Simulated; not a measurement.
# HgSnCu2S4, a composed functional: a self-consistent calculation at fixed positions

Program: an electronic-structure code (development build), plane waves with its own PAW datasets. The cell is strained, with displaced atoms. It was generated, and needn't be a real material.

## Input

Lengths are in Å, energies in eV and positions fractional. Keys for the starting density, mixing and convergence are left out.

```yaml
crystal:
  lattice:
    - [0.033398, 5.399197, 0.011868]
    - [5.419541, 0.033398, -0.008067]
    - [2.73432, 2.704748, -5.258856]
  atoms:
    - { symbol: Hg, position: [0.014138, 0.027785, 0.006675] }
    - { symbol: Sn, position: [0.492402, 0.471955, 0.027412] }
    - { symbol: Cu, position: [0.209487, 0.768854, 0.491133] }
    - { symbol: Cu, position: [0.794752, 0.257527, 0.476854] }
    - { symbol: S, position: [0.668117, 0.584341, 0.317123] }
    - { symbol: S, position: [0.368737, 0.814914, 0.805746] }
    - { symbol: S, position: [0.066881, 0.086653, 0.306585] }
    - { symbol: S, position: [0.868858, 0.412677, 0.735795] }
kpoints:
  mp_grid: { grid: [4, 4, 4], shift: [0.5, 0.0, 0.0] }
magnetization:
  spin_polarized: false
scf:
  occupations: { method: gaussian, width: 0.04 }
  lower_state_search: "off"
hamiltonian:
  pseudopotentials: { kind: paw }
  xc:
    exchange: { pbe: { weight: 1.0, kappa: 0.778, mu: 0.1562 } }
    correlation: lda
basis:
  ecutwfc: 420
```

## Result

- Free energy: -36709.0756 eV per cell, -4588.6344 eV per atom (its zero depends on the PAW datasets)
- Energy extrapolated to zero smearing: -36709.0756 eV per cell
- Valence electrons: 96
- k-points at the start of the run: 32
- Spin: not polarised

Electrons near each atom are the smooth valence density's integral over a sphere (radii in Å: Hg 1.40, Sn 1.40, Cu 1.40, S 1.32). The spheres may overlap, only waves up to 11 Å⁻¹ are summed, and the values aren't ionic charges.

| Atom | Electrons |
|---|---|
| Hg 1 | 18.91 |
| Sn 2 | 12.64 |
| Cu 3 | 18.98 |
| Cu 4 | 19.59 |
| S 5 | 5.73 |
| S 6 | 5.67 |
| S 7 | 6.22 |
| S 8 | 5.67 |

Long-wave Fourier components of the smooth valence density, as its integral over the cell times exp(-iG·r), in electrons:

| h k l | d, Å | Re | Im |
|---|---|---|---|
| 0 0 1 | 5.261 | -8.60 | -5.72 |
| 0 1 1 | 4.824 | 1.91 | -4.24 |
| 1 0 0 | 4.812 | 16.2 | -0.07 |
| 0 1 0 | 4.812 | 4.52 | -3.09 |
| 1 0 1 | 4.795 | -2.15 | -5.37 |
| 1 1 1 | 3.849 | -7.34 | -3.60 |
| 1 -1 0 | 3.801 | -6.42 | -3.22 |
| 1 1 0 | 3.108 | 51.4 | -14.8 |
| 1 1 2 | 3.105 | 52.9 | 7.94 |
| 1 -1 -1 | 3.089 | 47.2 | 12.0 |
| 1 -1 1 | 3.074 | 44.9 | -6.08 |
| 0 1 2 | 2.948 | 7.00 | -0.87 |
| 1 0 -1 | 2.947 | -6.30 | -1.68 |
| 0 1 -1 | 2.940 | 6.60 | -2.25 |

This state isn't known to be the ground state.
